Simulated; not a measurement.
# Sn2Zr6, r2SCAN: a self-consistent calculation at fixed positions

Program: an electronic-structure code (development build), plane waves with its own PAW datasets. The cell is strained, with displaced atoms. It was generated, and needn't be a real material.

## Input

Lengths are in Å, energies in eV and positions fractional. Keys for the starting density, mixing and convergence are left out.

```yaml
crystal:
  lattice:
    - [5.89868, -0.033602, -0.081239]
    - [-0.033602, 5.716018, 0.029567]
    - [-0.081239, 0.029567, 5.806548]
  atoms:
    - { symbol: Sn, position: [0.051664, 0.997358, 0.086099] }
    - { symbol: Sn, position: [0.46973, 0.496111, 0.486584] }
    - { symbol: Zr, position: [0.253417, 0.004596, 0.467755] }
    - { symbol: Zr, position: [0.548671, 0.780233, 0.018039] }
    - { symbol: Zr, position: [0.758128, 0.015261, 0.475261] }
    - { symbol: Zr, position: [0.446569, 0.270748, 0.980622] }
    - { symbol: Zr, position: [0.047091, 0.485079, 0.690823] }
    - { symbol: Zr, position: [0.974603, 0.445901, 0.213814] }
kpoints:
  mp_grid: { grid: [3, 3, 3], shift: [0.5, 0.0, 0.0] }
magnetization:
  spin_polarized: false
scf:
  occupations: { method: fermi_dirac }
  lower_state_search: "off"
hamiltonian:
  pseudopotentials: { kind: paw }
  xc: r2scan
basis:
  ecutwfc: 500
```

## Result

- Free energy: -37247.3591 eV per cell, -4655.9199 eV per atom (its zero depends on the PAW datasets)
- Energy extrapolated to zero smearing: -37247.2061 eV per cell
- Valence electrons: 100
- k-points at the start of the run: 14
- Spin: not polarised

Electrons near each atom are the smooth valence density's integral over a sphere (radii in Å: Sn 1.40, Zr 1.40). The spheres may overlap, only waves up to 11 Å⁻¹ are summed, and the values aren't ionic charges.

| Atom | Electrons |
|---|---|
| Sn 1 | 12.61 |
| Sn 2 | 12.38 |
| Zr 3 | 10.17 |
| Zr 4 | 9.94 |
| Zr 5 | 9.99 |
| Zr 6 | 10.04 |
| Zr 7 | 10.01 |
| Zr 8 | 10.07 |

Long-wave Fourier components of the smooth valence density, as its integral over the cell times exp(-iG·r), in electrons:

| h k l | d, Å | Re | Im |
|---|---|---|---|
| 1 0 0 | 5.897 | 0.35 | -7.72 |
| 0 0 1 | 5.805 | -2.82 | -11.0 |
| 0 1 0 | 5.715 | 1.16 | -5.59 |
| 1 0 -1 | 4.195 | 0.15 | 4.89 |
| 1 -1 0 | 4.128 | 8.77 | 3.53 |
| 0 1 1 | 4.093 | 4.79 | -6.72 |
| 1 1 0 | 4.081 | 0.26 | -2.48 |
| 1 0 1 | 4.081 | 3.84 | -4.81 |
| 0 1 -1 | 4.052 | 5.07 | 8.59 |
| 1 -1 -1 | 3.407 | 4.65 | -0.01 |
| 1 1 -1 | 3.357 | 1.93 | 0.65 |
| 1 -1 1 | 3.322 | 1.68 | -8.15 |
| 1 1 1 | 3.320 | -12.8 | -10.1 |
| 2 0 0 | 2.948 | 22.1 | -2.22 |

This state isn't known to be the ground state.
